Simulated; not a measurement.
# AsRb2F6, r2SCAN: a self-consistent calculation at fixed positions

Program: an electronic-structure code (development build), plane waves with its own PAW datasets. The cell is a known structure type with other elements put in, then strained and with its atoms displaced. It was generated, and needn't be a real material.

## Input

Lengths are in Å, energies in eV and positions fractional. Keys for the starting density, mixing and convergence are left out.

```yaml
crystal:
  lattice:
    - [-0.078664, 4.503319, 4.485971]
    - [4.366569, 0.015948, 4.391359]
    - [4.317286, 4.359425, 0.065231]
  atoms:
    - { symbol: As, position: [0.978601, 0.007824, 0.017748] }
    - { symbol: Rb, position: [0.250713, 0.2497, 0.25717] }
    - { symbol: Rb, position: [0.752747, 0.745628, 0.75526] }
    - { symbol: F, position: [0.807948, 0.200883, 0.200179] }
    - { symbol: F, position: [0.184907, 0.804019, 0.214749] }
    - { symbol: F, position: [0.196281, 0.785245, 0.801651] }
    - { symbol: F, position: [0.799899, 0.196517, 0.809952] }
    - { symbol: F, position: [0.213756, 0.200284, 0.797882] }
    - { symbol: F, position: [0.806262, 0.796316, 0.203042] }
kpoints:
  mp_grid: { grid: [4, 4, 4], shift: [0.5, 0.0, 0.5] }
magnetization:
  spin_polarized: false
scf:
  occupations: { method: fermi_dirac }
  lower_state_search: "off"
hamiltonian:
  pseudopotentials: { kind: paw }
  xc: r2scan
basis:
  ecutwfc: 500
```

## Result

- Free energy: -16283.3344 eV per cell, -1809.2594 eV per atom (its zero depends on the PAW datasets)
- Energy extrapolated to zero smearing: -16283.2884 eV per cell
- Valence electrons: 75
- k-points at the start of the run: 32
- Spin: not polarised

Electrons near each atom are the smooth valence density's integral over a sphere (radii in Å: As 1.40, Rb 1.40, F 0.96). The spheres may overlap, only waves up to 11 Å⁻¹ are summed, and the values aren't ionic charges.

| Atom | Electrons |
|---|---|
| As 1 | 17.27 |
| Rb 2 | 7.44 |
| Rb 3 | 7.44 |
| F 4 | 6.88 |
| F 5 | 6.79 |
| F 6 | 6.74 |
| F 7 | 6.84 |
| F 8 | 6.74 |
| F 9 | 6.85 |

Long-wave Fourier components of the smooth valence density, as its integral over the cell times exp(-iG·r), in electrons:

| h k l | d, Å | Re | Im |
|---|---|---|---|
| 1 0 0 | 5.206 | 25.2 | 1.33 |
| 1 1 1 | 5.084 | 23.4 | -0.59 |
| 0 1 0 | 5.060 | 23.7 | -0.35 |
| 0 0 1 | 4.985 | 23.8 | -1.51 |
| 1 0 1 | 4.420 | 15.2 | 0.08 |
| 1 1 0 | 4.404 | 14.6 | 2.44 |
| 0 1 1 | 4.380 | 14.4 | -2.84 |
| 2 1 1 | 3.177 | 12.1 | 1.74 |
| 1 -1 0 | 3.157 | 12.2 | 0.81 |
| 1 0 -1 | 3.115 | 11.4 | 4.63 |
| 1 2 1 | 3.096 | 10.7 | -1.55 |
| 1 1 2 | 3.067 | 11.0 | -1.80 |
| 0 1 -1 | 3.065 | 11.4 | 0.80 |
| 2 0 1 | 2.712 | 6.91 | 0.74 |

This state isn't known to be the ground state.
